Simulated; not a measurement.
# SeP, BLYP: a self-consistent calculation at fixed positions

Program: an electronic-structure code (development build), plane waves with its own PAW datasets. The cell is a known structure type with other elements put in, at an estimated volume. It was generated, and needn't be a real material.

## Input

Lengths are in Å, energies in eV and positions fractional. Keys for the starting density, mixing and convergence are left out.

```yaml
crystal:
  lattice:
    - [0.0, 2.928193, 2.928193]
    - [2.928193, 0.0, 2.928193]
    - [2.928193, 2.928193, 0.0]
  atoms:
    - { symbol: Se, position: [0.0, 0.0, 0.0] }
    - { symbol: P, position: [0.25, 0.25, 0.25] }
kpoints:
  mp_grid: { grid: [5, 5, 5], shift: [0.0, 0.0, 0.0] }
magnetization:
  spin_polarized: false
scf:
  occupations: { method: fermi_dirac, width: 0.1078 }
  lower_state_search: "off"
hamiltonian:
  pseudopotentials: { kind: paw }
  xc: blyp
basis:
  ecutwfc: 420
```

## Result

- Free energy: -6238.5304 eV per cell, -3119.2652 eV per atom (its zero depends on the PAW datasets)
- Energy extrapolated to zero smearing: -6238.4994 eV per cell
- Valence electrons: 21
- k-points at the start of the run: 10
- Spin: not polarised

Electrons near each atom are the smooth valence density's integral over a sphere (radii in Å: Se 1.40, P 1.39). The spheres may overlap, only waves up to 11 Å⁻¹ are summed, and the values aren't ionic charges.

| Atom | Electrons |
|---|---|
| Se 1 | 14.96 |
| P 2 | 4.31 |

Long-wave Fourier components of the smooth valence density, as the integral over the cell of the density times exp(-iG·r), in electrons:

| h k l | d, Å | Re | Im |
|---|---|---|---|
| 0 0 1 | 3.381 | 11.6 | -2.16 |
| 0 1 0 | 3.381 | 11.6 | -2.16 |
| 1 0 0 | 3.381 | 11.6 | -2.16 |
| 1 1 1 | 3.381 | 11.6 | 2.16 |
| 0 1 1 | 2.928 | 9.05 | 0.00 |
| 1 0 1 | 2.928 | 9.05 | 0.00 |
| 1 1 0 | 2.928 | 9.05 | 0.00 |
| 0 1 -1 | 2.071 | 8.51 | 0.00 |
| 1 0 -1 | 2.071 | 8.51 | 0.00 |
| 1 1 2 | 2.071 | 8.51 | 0.00 |
| 1 2 1 | 2.071 | 8.51 | 0.00 |
| 1 -1 0 | 2.071 | 8.51 | 0.00 |
| 2 1 1 | 2.071 | 8.51 | 0.00 |
| 0 1 2 | 1.766 | 6.82 | 0.04 |

This state isn't known to be the ground state.
